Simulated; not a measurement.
# Eu4Ru4Ge4, r2SCAN: a self-consistent calculation at fixed positions

Program: an electronic-structure code (development build), plane waves with its own PAW datasets. The cell is a known structure type with other elements put in, at an estimated volume. It was generated, and needn't be a real material.

## Input

Lengths are in Å, energies in eV and positions fractional. Keys for the starting density, mixing and convergence are left out.

```yaml
crystal:
  lattice:
    - [6.152665, 0.0, 0.0]
    - [0.0, 6.107871, 0.0]
    - [-2.459623, 0.0, 6.984464]
  atoms:
    - { symbol: Eu, position: [0.31761, 0.13482, 0.11322] }
    - { symbol: Eu, position: [0.18239, 0.63482, 0.38678] }
    - { symbol: Eu, position: [0.68239, 0.86518, 0.88678] }
    - { symbol: Eu, position: [0.81761, 0.36518, 0.61322] }
    - { symbol: Ru, position: [0.92589, 0.10156, 0.314] }
    - { symbol: Ru, position: [0.57411, 0.60156, 0.186] }
    - { symbol: Ru, position: [0.07411, 0.89844, 0.686] }
    - { symbol: Ru, position: [0.42589, 0.39844, 0.814] }
    - { symbol: Ge, position: [0.31759, 0.13233, 0.55401] }
    - { symbol: Ge, position: [0.18241, 0.63233, 0.94599] }
    - { symbol: Ge, position: [0.68241, 0.86767, 0.44599] }
    - { symbol: Ge, position: [0.81759, 0.36767, 0.05401] }
kpoints:
  mp_grid: { grid: [3, 3, 3], shift: [0.5, 0.5, 0.0] }
magnetization:
  spin_polarized: false
scf:
  occupations: { method: fermi_dirac }
  lower_state_search: standard
hamiltonian:
  pseudopotentials: { kind: paw }
  xc: r2scan
basis:
  ecutwfc: 500
```

## Result

- Free energy: -75871.8575 eV per cell, -6322.6548 eV per atom (its zero depends on the PAW datasets)
- Energy extrapolated to zero smearing: -75871.5959 eV per cell
- Valence electrons: 188
- k-points at the start of the run: 10
- Spin: not polarised

Electrons near each atom are the smooth valence density's integral over a sphere (radii in Å: Eu 1.40, Ru 1.40, Ge 1.40). The spheres may overlap, only waves up to 11 Å⁻¹ are summed, and the values aren't ionic charges.

| Atom | Electrons |
|---|---|
| Eu 1 | 14.66 |
| Eu 2 | 14.66 |
| Eu 3 | 14.66 |
| Eu 4 | 14.66 |
| Ru 5 | 15.22 |
| Ru 6 | 15.22 |
| Ru 7 | 15.22 |
| Ru 8 | 15.22 |
| Ge 9 | 13.20 |
| Ge 10 | 13.20 |
| Ge 11 | 13.20 |
| Ge 12 | 13.20 |

Long-wave Fourier components of the smooth valence density, as its integral over the cell times exp(-iG·r), in electrons:

| h k l | d, Å | Re | Im |
|---|---|---|---|
| 1 0 -1 | 5.439 | -21.9 | 0.00 |
| 0 1 1 | 4.598 | -20.2 | 0.00 |
| 0 1 -1 | 4.598 | -20.2 | 0.00 |
| 1 1 0 | 4.207 | 9.45 | 0.00 |
| 1 -1 0 | 4.207 | 9.45 | 0.00 |
| 1 1 -1 | 4.062 | 17.3 | 0.00 |
| 1 -1 -1 | 4.062 | -17.3 | 0.00 |
| 1 0 1 | 3.876 | -8.75 | 0.00 |
| 0 0 2 | 3.492 | 8.57 | 0.00 |
| 1 1 1 | 3.272 | -16.3 | 0.00 |
| 1 -1 1 | 3.272 | 16.3 | 0.00 |
| 1 1 -2 | 3.076 | 18.9 | 0.00 |
| 1 -1 -2 | 3.076 | 18.9 | 0.00 |
| 0 2 0 | 3.054 | 2.91 | 0.00 |

This state isn't known to be the ground state.
